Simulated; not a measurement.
# MoZnSr2N6, a composed functional: a self-consistent calculation at fixed positions

Program: an electronic-structure code (development build), plane waves with its own PAW datasets. The cell is a known structure type with other elements put in, at an estimated volume. It was generated, and needn't be a real material.

## Input

Lengths are in Å, energies in eV and positions fractional. Keys for the starting density, mixing and convergence are left out.

```yaml
crystal:
  lattice:
    - [0.0, 4.022998, 4.022998]
    - [4.022998, 0.0, 4.022998]
    - [4.022998, 4.022998, 0.0]
  atoms:
    - { symbol: Mo, position: [0.0, 0.0, 0.0] }
    - { symbol: Zn, position: [0.5, 0.5, 0.5] }
    - { symbol: Sr, position: [0.25, 0.25, 0.25] }
    - { symbol: Sr, position: [0.75, 0.75, 0.75] }
    - { symbol: "N", position: [0.75, 0.25, 0.25] }
    - { symbol: "N", position: [0.25, 0.75, 0.25] }
    - { symbol: "N", position: [0.25, 0.75, 0.75] }
    - { symbol: "N", position: [0.75, 0.25, 0.75] }
    - { symbol: "N", position: [0.25, 0.25, 0.75] }
    - { symbol: "N", position: [0.75, 0.75, 0.25] }
kpoints:
  mp_grid: { grid: [4, 4, 4], shift: [0.0, 0.0, 0.0] }
magnetization:
  spin_polarized: false
scf:
  occupations: { method: cold, width: 0.2436 }
  lower_state_search: "off"
hamiltonian:
  pseudopotentials: { kind: paw }
  xc: { exchange: r2scan, correlation: pbe }
basis:
  ecutwfc: 500
```

## Result

- Free energy: -17708.3492 eV per cell, -1770.8349 eV per atom (its zero depends on the PAW datasets)
- Energy extrapolated to zero smearing: -17708.3451 eV per cell
- Valence electrons: 76
- k-points at the start of the run: 8
- Spin: not polarised

Electrons near each atom are the smooth valence density's integral over a sphere (radii in Å: Mo 1.40, Zn 1.40, Sr 1.40, N 1.02). The spheres may overlap, only waves up to 11 Å⁻¹ are summed, and the values aren't ionic charges.

| Atom | Electrons |
|---|---|
| Mo 1 | 13.28 |
| Zn 2 | 12.22 |
| Sr 3 | 8.03 |
| Sr 4 | 8.03 |
| N 5 | 4.72 |
| N 6 | 4.72 |
| N 7 | 4.72 |
| N 8 | 4.72 |
| N 9 | 4.72 |
| N 10 | 4.72 |

Long-wave Fourier components of the smooth valence density, as its integral over the cell times exp(-iG·r), in electrons:

| h k l | d, Å | Re | Im |
|---|---|---|---|
| 0 0 1 | 4.645 | 0.42 | 0.00 |
| 0 1 0 | 4.645 | 0.42 | 0.00 |
| 1 0 0 | 4.645 | 0.42 | 0.00 |
| 1 1 1 | 4.645 | 0.42 | 0.00 |
| 0 1 1 | 4.023 | 14.9 | 0.00 |
| 1 0 1 | 4.023 | 14.9 | 0.00 |
| 1 1 0 | 4.023 | 14.9 | 0.00 |
| 0 1 -1 | 2.845 | 17.4 | 0.00 |
| 1 0 -1 | 2.845 | 17.4 | 0.00 |
| 1 1 2 | 2.845 | 17.4 | 0.00 |
| 1 2 1 | 2.845 | 17.4 | 0.00 |
| 1 -1 0 | 2.845 | 17.4 | 0.00 |
| 2 1 1 | 2.845 | 17.4 | 0.00 |
| 0 1 2 | 2.426 | -1.56 | 0.00 |

This state isn't known to be the ground state.
